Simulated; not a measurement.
# As8Sr6, PBE: a self-consistent calculation at fixed positions

Program: an electronic-structure code (development build), plane waves with its own PAW datasets. The cell is strained, with displaced atoms. It was generated, and needn't be a real material.

## Input

Lengths are in Å, energies in eV and positions fractional. Keys for the starting density, mixing and convergence are left out.

```yaml
crystal:
  lattice:
    - [-7.336634, 0.012062, 2.918857]
    - [0.006431, 0.036983, 5.853701]
    - [0.010967, 9.110837, 2.982263]
  atoms:
    - { symbol: As, position: [0.828652, 0.858283, 0.992154] }
    - { symbol: As, position: [0.1847, 0.68293, 0.02235] }
    - { symbol: As, position: [0.650637, 0.904287, 0.515904] }
    - { symbol: As, position: [0.333271, 0.108428, 0.469117] }
    - { symbol: As, position: [0.321349, 0.414038, 0.872105] }
    - { symbol: As, position: [0.695835, 0.558006, 0.139177] }
    - { symbol: As, position: [0.150546, 0.957267, 0.367707] }
    - { symbol: As, position: [0.855324, 0.436911, 0.644411] }
    - { symbol: Sr, position: [0.988786, 0.253855, 0.984198] }
    - { symbol: Sr, position: [0.491175, 0.524393, 0.515344] }
    - { symbol: Sr, position: [0.5161, 0.162891, 0.156863] }
    - { symbol: Sr, position: [0.475067, 0.816827, 0.82839] }
    - { symbol: Sr, position: [0.006651, 0.911506, 0.62526] }
    - { symbol: Sr, position: [0.98894, 0.586794, 0.334668] }
kpoints:
  mp_grid: { grid: [3, 4, 2], shift: [0.5, 0.0, 0.0] }
magnetization:
  spin_polarized: false
scf:
  occupations: { method: fermi_dirac }
  lower_state_search: "off"
hamiltonian:
  pseudopotentials: { kind: paw }
  xc: pbe
basis:
  ecutwfc: 420
```

## Result

- Free energy: -60125.1707 eV per cell, -4294.6550 eV per atom (its zero depends on the PAW datasets)
- Energy extrapolated to zero smearing: -60125.1520 eV per cell
- Valence electrons: 180
- k-points at the start of the run: 14
- Spin: not polarised

Electrons near each atom are the smooth valence density's integral over a sphere (radii in Å: As 1.40, Sr 1.40). The spheres may overlap, only waves up to 11 Å⁻¹ are summed, and the values aren't ionic charges.

| Atom | Electrons |
|---|---|
| As 1 | 14.13 |
| As 2 | 14.17 |
| As 3 | 14.20 |
| As 4 | 14.26 |
| As 5 | 14.22 |
| As 6 | 14.16 |
| As 7 | 14.27 |
| As 8 | 14.07 |
| Sr 9 | 8.10 |
| Sr 10 | 8.10 |
| Sr 11 | 8.09 |
| Sr 12 | 8.08 |
| Sr 13 | 8.19 |
| Sr 14 | 8.09 |

Long-wave Fourier components of the smooth valence density, as the integral over the cell of the density times exp(-iG·r), in electrons:

| h k l | d, Å | Re | Im |
|---|---|---|---|
| 0 0 1 | 9.092 | -0.80 | -1.80 |
| 1 0 0 | 7.340 | 3.28 | -1.08 |
| 1 0 -1 | 5.716 | 7.77 | 2.88 |
| 1 0 1 | 5.706 | 5.39 | 0.05 |
| 0 1 1 | 5.230 | -21.1 | -0.52 |
| 1 1 1 | 5.221 | 7.91 | 25.7 |
| 0 1 0 | 5.195 | 0.08 | 19.3 |
| 1 1 0 | 5.190 | -12.8 | -1.13 |
| 0 0 2 | 4.546 | 44.7 | -0.92 |
| 0 1 2 | 4.074 | 19.9 | 28.5 |
| 1 1 2 | 4.068 | -18.9 | 14.1 |
| 0 1 -1 | 4.025 | -27.6 | 16.9 |
| 1 1 -1 | 4.024 | 14.9 | 23.7 |
| 1 0 -2 | 3.868 | -42.8 | -2.01 |

This state isn't known to be the ground state.
